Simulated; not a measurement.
# Sb2Te2Se, PBE: a self-consistent calculation at fixed positions

Program: an electronic-structure code (development build), plane waves with its own PAW datasets. The cell matches entry 9007591 of the Crystallography Open Database, at 0.990 times its volume per atom.

## Input

Lengths are in Å, energies in eV and positions fractional. Keys for the starting density, mixing and convergence are left out.

```yaml
crystal:
  lattice:
    - [2.087262, 3.615239, 0.0]
    - [-2.087262, 3.615239, 0.0]
    - [0.0, -2.410159, 9.946889]
  atoms:
    - { symbol: Sb, position: [0.3942, 0.3942, 0.1826] }
    - { symbol: Sb, position: [0.6058, 0.6058, 0.8174] }
    - { symbol: Te, position: [0.7854, 0.7854, 0.3562] }
    - { symbol: Te, position: [0.2146, 0.2146, 0.6438] }
    - { symbol: Se, position: [0.0, 0.0, 0.0] }
kpoints:
  mp_grid: { grid: [5, 5, 2], shift: [0.0, 0.0, 0.5] }
magnetization:
  spin_polarized: false
scf:
  occupations: { method: fermi_dirac }
  lower_state_search: "off"
hamiltonian:
  pseudopotentials: { kind: paw }
  xc: pbe
basis:
  ecutwfc: 420
```

## Result

- Free energy: -32398.9099 eV per cell, -6479.7820 eV per atom (its zero depends on the PAW datasets)
- Energy extrapolated to zero smearing: -32398.9081 eV per cell
- Valence electrons: 78
- k-points at the start of the run: 15
- Spin: not polarised

Electrons near each atom are the smooth valence density's integral over a sphere (radii in Å: Sb 1.40, Te 1.40, Se 1.40). The spheres may overlap, only waves up to 11 Å⁻¹ are summed, and the values aren't ionic charges.

| Atom | Electrons |
|---|---|
| Sb 1 | 12.92 |
| Sb 2 | 12.92 |
| Te 3 | 14.06 |
| Te 4 | 14.06 |
| Se 5 | 14.93 |

Long-wave Fourier components of the smooth valence density, as its integral over the cell times exp(-iG·r), in electrons:

| h k l | d, Å | Re | Im |
|---|---|---|---|
| 0 0 1 | 9.947 | 8.26 | 0.00 |
| 0 0 2 | 4.973 | -8.06 | 0.00 |
| 1 0 0 | 3.589 | 0.98 | 0.00 |
| 0 1 0 | 3.589 | 0.98 | 0.00 |
| 1 1 -1 | 3.589 | 0.98 | 0.00 |
| 1 0 -1 | 3.514 | -2.51 | 0.00 |
| 0 1 -1 | 3.514 | -2.51 | 0.00 |
| 1 1 0 | 3.514 | -2.51 | 0.00 |
| 0 0 3 | 3.316 | 11.9 | 0.00 |
| 1 0 1 | 3.253 | 7.46 | 0.00 |
| 0 1 1 | 3.253 | 7.46 | 0.00 |
| 1 1 -2 | 3.253 | 7.46 | 0.00 |
| 1 0 -2 | 3.092 | 46.1 | 0.00 |
| 0 1 -2 | 3.092 | 46.1 | 0.00 |

This state isn't known to be the ground state.
